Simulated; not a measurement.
# Pb2Ag2Br2O2, a composed functional: a self-consistent calculation at fixed positions

Program: an electronic-structure code (development build), plane waves with its own PAW datasets. The cell is strained, with displaced atoms. It was generated, and needn't be a real material.

## Input

Lengths are in Å, energies in eV and positions fractional. Keys for the starting density, mixing and convergence are left out.

```yaml
crystal:
  lattice:
    - [3.991204, 0.057181, 0.049705]
    - [0.057181, 3.997355, -0.024639]
    - [0.138214, -0.068513, 10.986625]
  atoms:
    - { symbol: Pb, position: [0.235545, 0.274325, 0.898073] }
    - { symbol: Pb, position: [0.728999, 0.717133, 0.10058] }
    - { symbol: Ag, position: [0.221333, 0.236324, 0.348666] }
    - { symbol: Ag, position: [0.757637, 0.75639, 0.668901] }
    - { symbol: Br, position: [0.299829, 0.256106, 0.611407] }
    - { symbol: Br, position: [0.752498, 0.753893, 0.396537] }
    - { symbol: O, position: [0.774968, 0.274647, 0.989024] }
    - { symbol: O, position: [0.288332, 0.690428, 0.987699] }
kpoints:
  mp_grid: { grid: [5, 5, 2], shift: [0.5, 0.0, 0.0] }
magnetization:
  spin_polarized: false
scf:
  occupations: { method: fermi_dirac, width: 0.0232 }
  lower_state_search: "off"
hamiltonian:
  pseudopotentials: { kind: paw }
  xc: { exchange: { slater: 0.62, b88: 0.38 }, correlation: lyp }
basis:
  ecutwfc: 420
```

## Result

- Free energy: -44801.6784 eV per cell, -5600.2098 eV per atom (its zero depends on the PAW datasets)
- Energy extrapolated to zero smearing: -44801.6784 eV per cell
- Valence electrons: 92
- k-points at the start of the run: 26
- Spin: not polarised

Electrons near each atom are the smooth valence density's integral over a sphere (radii in Å: Pb 1.40, Ag 1.40, Br 1.40, O 0.95). The spheres may overlap, only waves up to 11 Å⁻¹ are summed, and the values aren't ionic charges.

| Atom | Electrons |
|---|---|
| Pb 1 | 12.36 |
| Pb 2 | 12.06 |
| Ag 3 | 17.86 |
| Ag 4 | 17.83 |
| Br 5 | 6.05 |
| Br 6 | 6.04 |
| O 7 | 5.69 |
| O 8 | 5.73 |

Long-wave Fourier components of the smooth valence density, as its integral over the cell times exp(-iG·r), in electrons:

| h k l | d, Å | Re | Im |
|---|---|---|---|
| 0 0 1 | 10.983 | 3.17 | 2.32 |
| 0 0 2 | 5.492 | 5.89 | 3.18 |
| 0 1 0 | 3.996 | -4.12 | -0.35 |
| 1 0 0 | 3.989 | 1.32 | 0.46 |
| 1 0 1 | 3.780 | -10.1 | -0.18 |
| 0 1 -1 | 3.771 | 2.47 | 1.44 |
| 0 1 1 | 3.740 | -14.7 | 0.33 |
| 1 0 -1 | 3.719 | 6.73 | 2.27 |
| 0 0 3 | 3.661 | 35.0 | -2.80 |
| 1 0 2 | 3.267 | 31.4 | 2.19 |
| 0 1 -2 | 3.251 | -36.7 | -3.41 |
| 0 1 2 | 3.211 | 28.6 | -1.60 |
| 1 0 -2 | 3.189 | -34.4 | -6.40 |
| 1 1 0 | 2.865 | -34.2 | -3.84 |

This state isn't known to be the ground state.
